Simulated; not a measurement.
# Rb3Br6Sc, a composed functional: a self-consistent calculation at fixed positions

Program: an electronic-structure code (development build), plane waves with its own PAW datasets. The cell is a known structure type with other elements put in, then strained and with its atoms displaced. It was generated, and needn't be a real material.

## Input

Lengths are in Å, energies in eV and positions fractional. Keys for the starting density, mixing and convergence are left out.

```yaml
crystal:
  lattice:
    - [-0.264819, 5.536251, 5.658625]
    - [5.564946, -0.169055, 5.562861]
    - [5.59569, 5.471232, -0.1998]
  atoms:
    - { symbol: Rb, position: [0.274325, 0.262054, 0.239606] }
    - { symbol: Rb, position: [0.748657, 0.74837, 0.761815] }
    - { symbol: Rb, position: [0.482667, 0.502673, 0.497773] }
    - { symbol: Br, position: [0.235836, 0.77149, 0.75247] }
    - { symbol: Br, position: [0.792106, 0.230169, 0.757539] }
    - { symbol: Br, position: [0.791671, 0.218247, 0.232878] }
    - { symbol: Br, position: [0.23391, 0.766167, 0.220553] }
    - { symbol: Br, position: [0.766918, 0.782551, 0.218648] }
    - { symbol: Br, position: [0.223568, 0.226476, 0.764498] }
    - { symbol: Sc, position: [0.005889, 0.978633, 0.003446] }
kpoints:
  mp_grid: { grid: [2, 2, 2], shift: [0, 0, 0] }
magnetization:
  spin_polarized: false
scf:
  occupations: { method: gaussian, width: 0.0739 }
hamiltonian:
  pseudopotentials: { kind: paw }
  xc:
    exchange: pbe
    correlation: pbe
    exx: { coeff: 0.461, omega: 0.104 }
basis:
  ecutwfc: 420
```

## Result

The hybrid ran on the mesh above. Its free energy and density were then corrected to a 3×3×3 mesh, by adding the change that a PBE run showed between the two meshes.

- Free energy: -28691.3004 eV per cell, -2869.1300 eV per atom (its zero depends on the PAW datasets)
- Valence electrons: 80
- k-points at the start of the run: 8
- Spin: not polarised

Electrons near each atom are the smooth valence density's integral over a sphere (radii in Å: Rb 1.40, Br 1.40, Sc 1.40). The spheres may overlap, only waves up to 11 Å⁻¹ are summed, and the values aren't ionic charges.

| Atom | Electrons |
|---|---|
| Rb 1 | 7.42 |
| Rb 2 | 7.42 |
| Rb 3 | 7.54 |
| Br 4 | 6.19 |
| Br 5 | 6.18 |
| Br 6 | 6.16 |
| Br 7 | 6.23 |
| Br 8 | 6.20 |
| Br 9 | 6.18 |
| Sc 10 | 9.50 |

Long-wave Fourier components of the smooth valence density, as its integral over the cell times exp(-iG·r), in electrons:

| h k l | d, Å | Re | Im |
|---|---|---|---|
| 1 0 0 | 6.706 | 6.73 | -1.35 |
| 0 0 1 | 6.604 | 6.79 | -0.02 |
| 0 1 0 | 6.563 | 6.66 | 1.29 |
| 1 1 1 | 6.303 | 7.47 | -0.09 |
| 1 1 0 | 5.704 | 13.9 | 1.52 |
| 0 1 1 | 5.703 | 13.5 | 1.82 |
| 1 0 1 | 5.584 | 13.6 | 1.97 |
| 1 0 -1 | 4.143 | 16.0 | -0.29 |
| 1 -1 0 | 4.077 | 16.3 | 1.28 |
| 0 1 -1 | 4.031 | 16.0 | 1.74 |
| 2 1 1 | 3.951 | 15.8 | -1.33 |
| 1 2 1 | 3.932 | 15.6 | 0.18 |
| 1 1 2 | 3.908 | 15.5 | -0.15 |
| 1 -1 -1 | 3.518 | 2.10 | -1.36 |

This state isn't known to be the ground state.
